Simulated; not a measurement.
# Ge4O2N4, PBE: a self-consistent calculation at fixed positions

Program: an electronic-structure code (development build), plane waves with its own PAW datasets. The cell is a known structure type with other elements put in, at an estimated volume. It was generated, and needn't be a real material.

## Input

Lengths are in Å, energies in eV and positions fractional. Keys for the starting density, mixing and convergence are left out.

```yaml
crystal:
  lattice:
    - [4.58077, 2.822364, 0.0]
    - [4.58077, -2.822364, 0.0]
    - [0.0, 0.0, -4.97712]
  atoms:
    - { symbol: Ge, position: [0.3305, 0.0281, 0.7202] }
    - { symbol: Ge, position: [0.6695, 0.9719, 0.2202] }
    - { symbol: Ge, position: [0.9719, 0.6695, 0.7202] }
    - { symbol: Ge, position: [0.0281, 0.3305, 0.2202] }
    - { symbol: O, position: [0.218, 0.782, 0.77] }
    - { symbol: O, position: [0.782, 0.218, 0.27] }
    - { symbol: "N", position: [0.3449, 0.0869, 0.3638] }
    - { symbol: "N", position: [0.6551, 0.9131, 0.8638] }
    - { symbol: "N", position: [0.9131, 0.6551, 0.3638] }
    - { symbol: "N", position: [0.0869, 0.3449, 0.8638] }
kpoints:
  mp_grid: { grid: [4, 4, 4], shift: [0.0, 0.0, 0.0] }
magnetization:
  spin_polarized: false
scf:
  occupations: { method: fermi_dirac }
  lower_state_search: "off"
hamiltonian:
  pseudopotentials: { kind: paw }
  xc: pbe
basis:
  ecutwfc: 420
```

## Result

- Free energy: -19849.2951 eV per cell, -1984.9295 eV per atom (its zero depends on the PAW datasets)
- Energy extrapolated to zero smearing: -19849.2951 eV per cell
- Valence electrons: 88
- k-points at the start of the run: 21
- Spin: not polarised

Electrons near each atom are the smooth valence density's integral over a sphere (radii in Å: Ge 1.40, O 0.95, N 1.02). The spheres may overlap, only waves up to 11 Å⁻¹ are summed, and the values aren't ionic charges.

| Atom | Electrons |
|---|---|
| Ge 1 | 15.17 |
| Ge 2 | 15.17 |
| Ge 3 | 15.17 |
| Ge 4 | 15.17 |
| O 5 | 5.93 |
| O 6 | 5.93 |
| N 7 | 5.37 |
| N 8 | 5.37 |
| N 9 | 5.37 |
| N 10 | 5.37 |

Long-wave Fourier components of the smooth valence density, as its integral over the cell times exp(-iG·r), in electrons:

| h k l | d, Å | Re | Im |
|---|---|---|---|
| 0 1 0 | 4.806 | 16.3 | 0.00 |
| 1 0 0 | 4.806 | 16.3 | 0.00 |
| 1 1 0 | 4.581 | -33.7 | 0.00 |
| 0 1 1 | 3.457 | -21.6 | -3.05 |
| 0 1 -1 | 3.457 | 21.6 | -3.05 |
| 1 0 1 | 3.457 | 21.6 | 3.05 |
| 1 0 -1 | 3.457 | -21.6 | 3.05 |
| 1 -1 0 | 2.822 | -20.6 | 0.00 |
| 1 2 0 | 2.686 | -23.8 | 0.00 |
| 2 1 0 | 2.686 | -23.8 | 0.00 |
| 0 0 2 | 2.489 | -41.2 | 1.42 |
| 1 -1 1 | 2.455 | 25.7 | 13.5 |
| 1 -1 -1 | 2.455 | -25.7 | 13.5 |
| 0 2 0 | 2.403 | 0.28 | 0.00 |

This state isn't known to be the ground state.
